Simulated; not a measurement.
# Pb4Mn8, a composed functional: a self-consistent calculation at fixed positions

Program: an electronic-structure code (development build), plane waves with its own PAW datasets. The cell is a known structure type with other elements put in, then strained and with its atoms displaced. It was generated, and needn't be a real material.

## Input

Lengths are in Å, energies in eV and positions fractional. Keys for the starting density, mixing and convergence are left out.

```yaml
crystal:
  lattice:
    - [6.750127, -0.011615, -0.004271]
    - [-0.008116, 4.750296, -0.004742]
    - [-0.005454, -0.008667, 8.6763]
  atoms:
    - { symbol: Pb, position: [0.246773, 0.245285, 0.070161] }
    - { symbol: Pb, position: [0.259625, 0.8188, 0.592327] }
    - { symbol: Pb, position: [0.771742, 0.184674, 0.39061] }
    - { symbol: Pb, position: [0.76757, 0.774751, 0.863878] }
    - { symbol: Mn, position: [0.833916, 0.175617, 0.102462] }
    - { symbol: Mn, position: [0.709525, 0.749239, 0.590096] }
    - { symbol: Mn, position: [0.329895, 0.299646, 0.435774] }
    - { symbol: Mn, position: [0.135893, 0.735752, 0.924092] }
    - { symbol: Mn, position: [0.965199, 0.191413, 0.684994] }
    - { symbol: Mn, position: [0.523975, 0.711196, 0.183711] }
    - { symbol: Mn, position: [0.527409, 0.266736, 0.820282] }
    - { symbol: Mn, position: [0.989271, 0.730291, 0.292384] }
kpoints:
  mp_grid: { grid: [3, 4, 2], shift: [0.0, 0.5, 0.0] }
magnetization:
  spin_polarized: false
scf:
  occupations: { method: fermi_dirac, width: 0.1127 }
  lower_state_search: "off"
hamiltonian:
  pseudopotentials: { kind: paw }
  xc: { exchange: b88, correlation: vwn5 }
basis:
  ecutwfc: 420
```

## Result

- Free energy: -79631.5265 eV per cell, -6635.9605 eV per atom (its zero depends on the PAW datasets)
- Energy extrapolated to zero smearing: -79630.5230 eV per cell
- Valence electrons: 176
- k-points at the start of the run: 12
- Spin: not polarised

Electrons near each atom are the smooth valence density's integral over a sphere (radii in Å: Pb 1.40, Mn 1.40). The spheres may overlap, only waves up to 11 Å⁻¹ are summed, and the values aren't ionic charges.

| Atom | Electrons |
|---|---|
| Pb 1 | 12.10 |
| Pb 2 | 12.09 |
| Pb 3 | 12.18 |
| Pb 4 | 12.29 |
| Mn 5 | 14.17 |
| Mn 6 | 14.26 |
| Mn 7 | 14.02 |
| Mn 8 | 14.18 |
| Mn 9 | 14.05 |
| Mn 10 | 13.85 |
| Mn 11 | 13.96 |
| Mn 12 | 13.96 |

Long-wave Fourier components of the smooth valence density, as its integral over the cell times exp(-iG·r), in electrons:

| h k l | d, Å | Re | Im |
|---|---|---|---|
| 0 0 1 | 8.676 | 0.75 | 2.33 |
| 1 0 0 | 6.750 | 8.43 | 11.0 |
| 1 0 -1 | 5.331 | 4.67 | -1.00 |
| 1 0 1 | 5.324 | 0.66 | -2.03 |
| 0 1 0 | 4.750 | 9.91 | 2.20 |
| 0 0 2 | 4.338 | 0.16 | -3.64 |
| 0 1 -1 | 4.170 | 0.17 | -5.07 |
| 0 1 1 | 4.163 | -2.89 | 5.90 |
| 1 -1 0 | 3.891 | 14.1 | 4.50 |
| 1 1 0 | 3.878 | 8.06 | 15.1 |
| 1 0 -2 | 3.652 | -4.53 | -17.2 |
| 1 0 2 | 3.647 | 0.90 | -19.2 |
| 1 -1 1 | 3.552 | 3.82 | 0.12 |
| 1 -1 -1 | 3.549 | -14.9 | -3.19 |

This state isn't known to be the ground state.
